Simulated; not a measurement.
# Cd2Au, LDA: a self-consistent calculation at fixed positions

Program: an electronic-structure code (development build), plane waves with its own PAW datasets. The cell is a known structure type with other elements put in, then strained and with its atoms displaced. It was generated, and needn't be a real material.

## Input

Lengths are in Å, energies in eV and positions fractional. Keys for the starting density, mixing and convergence are left out.

```yaml
crystal:
  lattice:
    - [-0.03851, 3.719292, -0.075661]
    - [3.606162, -0.03851, 0.029094]
    - [1.746501, 1.937457, -4.863891]
  atoms:
    - { symbol: Cd, position: [0.322467, 0.33202, 0.344202] }
    - { symbol: Cd, position: [0.629165, 0.694573, 0.658157] }
    - { symbol: Au, position: [0.997987, 0.973489, 0.994524] }
kpoints:
  mp_grid: { grid: [5, 5, 4], shift: [0.0, 0.5, 0.0] }
magnetization:
  spin_polarized: false
scf:
  occupations: { method: gaussian, width: 0.0662 }
  lower_state_search: "off"
hamiltonian:
  pseudopotentials: { kind: paw }
  xc: lda
basis:
  ecutwfc: 420
```

## Result

- Free energy: -29100.6283 eV per cell, -9700.2094 eV per atom (its zero depends on the PAW datasets)
- Energy extrapolated to zero smearing: -29100.6280 eV per cell
- Valence electrons: 59
- k-points at the start of the run: 51
- Spin: not polarised

Electrons near each atom are the smooth valence density's integral over a sphere (radii in Å: Cd 1.40, Au 1.40). The spheres may overlap, only waves up to 11 Å⁻¹ are summed, and the values aren't ionic charges.

| Atom | Electrons |
|---|---|
| Cd 1 | 18.68 |
| Cd 2 | 18.70 |
| Au 3 | 17.71 |

Long-wave Fourier components of the smooth valence density, as its integral over the cell times exp(-iG·r), in electrons:

| h k l | d, Å | Re | Im |
|---|---|---|---|
| 0 0 1 | 4.837 | -2.98 | 0.68 |
| 1 0 1 | 3.517 | 2.45 | -0.95 |
| 1 0 0 | 3.424 | -3.41 | -2.36 |
| 0 1 0 | 3.395 | 0.67 | 3.17 |
| 0 1 1 | 3.362 | -2.55 | 3.95 |
| 1 -1 0 | 2.615 | 33.3 | 3.99 |
| 1 1 1 | 2.562 | 33.4 | 3.56 |
| 1 0 2 | 2.486 | 32.0 | 3.88 |
| 0 1 -1 | 2.422 | 31.5 | -0.48 |
| 0 0 2 | 2.419 | 0.44 | 0.78 |
| 1 0 -1 | 2.389 | 31.2 | 3.34 |
| 0 1 2 | 2.386 | 31.1 | -0.06 |
| 1 -1 1 | 2.339 | -5.91 | -4.48 |
| 1 1 2 | 2.280 | -4.39 | 1.43 |

This state isn't known to be the ground state.
